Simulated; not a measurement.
# O3FeSr, PBE0: a self-consistent calculation at fixed positions

Program: an electronic-structure code (development build), plane waves with its own PAW datasets. The cell is a known structure type with other elements put in, at an estimated volume. It was generated, and needn't be a real material.

## Input

Lengths are in Å, energies in eV and positions fractional. Keys for the starting density, mixing and convergence are left out.

```yaml
crystal:
  lattice:
    - [4.07578003, 0.0, 0.0]
    - [0.0, 4.07578003, 0.0]
    - [0.0, 0.0, 4.07578003]
  atoms:
    - { symbol: O, position: [0.5, 0.5, 0.0], spin: 0.0 }
    - { symbol: O, position: [0.0, 0.5, 0.5], spin: 0.0 }
    - { symbol: O, position: [0.5, 0.0, 0.5], spin: 0.0 }
    - { symbol: Fe, position: [0.5, 0.5, 0.5], spin: 4.0 }
    - { symbol: Sr, position: [0.0, 0.0, 0.0], spin: 0.0 }
kpoints:
  mp_grid: { grid: [3, 3, 3], shift: [0, 0, 0] }
magnetization:
  spin_polarized: true
scf:
  occupations: { method: fermi_dirac, width: 0.0253 }
hamiltonian:
  pseudopotentials: { kind: paw }
  xc: pbe0
basis:
  ecutwfc: 420
```

## Result

The hybrid ran on the mesh above. Its free energy and density were then corrected to a 5×5×5 mesh, by adding the change that a PBE run showed between the two meshes.

- Free energy: -9729.5600 eV per cell, -1945.9120 eV per atom (its zero depends on the PAW datasets)
- Valence electrons: 44
- k-points at the start of the run: 4
- Spin: collinear
- Total spin moment of the cell: about 4.1 μB

Electrons near each atom are the smooth valence density's integral over a sphere (radii in Å: O 0.95, Fe 1.40, Sr 1.40). The spheres may overlap, only waves up to 11 Å⁻¹ are summed, and the values aren't ionic charges. The spin moments are the program's own, from other spheres that don't overlap.

| Atom | Electrons | Spin moment, μB |
|---|---|---|
| O 1 | 5.61 | -0.02 |
| O 2 | 5.61 | -0.02 |
| O 3 | 5.61 | -0.02 |
| Fe 4 | 15.53 | 3.79 |
| Sr 5 | 7.95 | 0.00 |

Long-wave Fourier components of the smooth valence density, as its integral over the cell times exp(-iG·r), in electrons:

| h k l | d, Å | Re | Im |
|---|---|---|---|
| 0 0 1 | 4.076 | -11.7 | 0.00 |
| 0 1 0 | 4.076 | -11.7 | 0.00 |
| 1 0 0 | 4.076 | -11.7 | 0.00 |
| 0 1 1 | 2.882 | 10.8 | 0.00 |
| 0 1 -1 | 2.882 | 10.8 | 0.00 |
| 1 0 1 | 2.882 | 10.8 | 0.00 |
| 1 0 -1 | 2.882 | 10.8 | 0.00 |
| 1 1 0 | 2.882 | 10.8 | 0.00 |
| 1 -1 0 | 2.882 | 10.8 | 0.00 |
| 1 1 1 | 2.353 | 4.79 | 0.00 |
| 1 1 -1 | 2.353 | 4.79 | 0.00 |
| 1 -1 1 | 2.353 | 4.79 | 0.00 |
| 1 -1 -1 | 2.353 | 4.79 | 0.00 |
| 0 0 2 | 2.038 | 20.0 | 0.00 |

This state isn't known to be the ground state. A hybrid can settle in a wrong state on a partly filled d or f shell, so these values are doubtful.
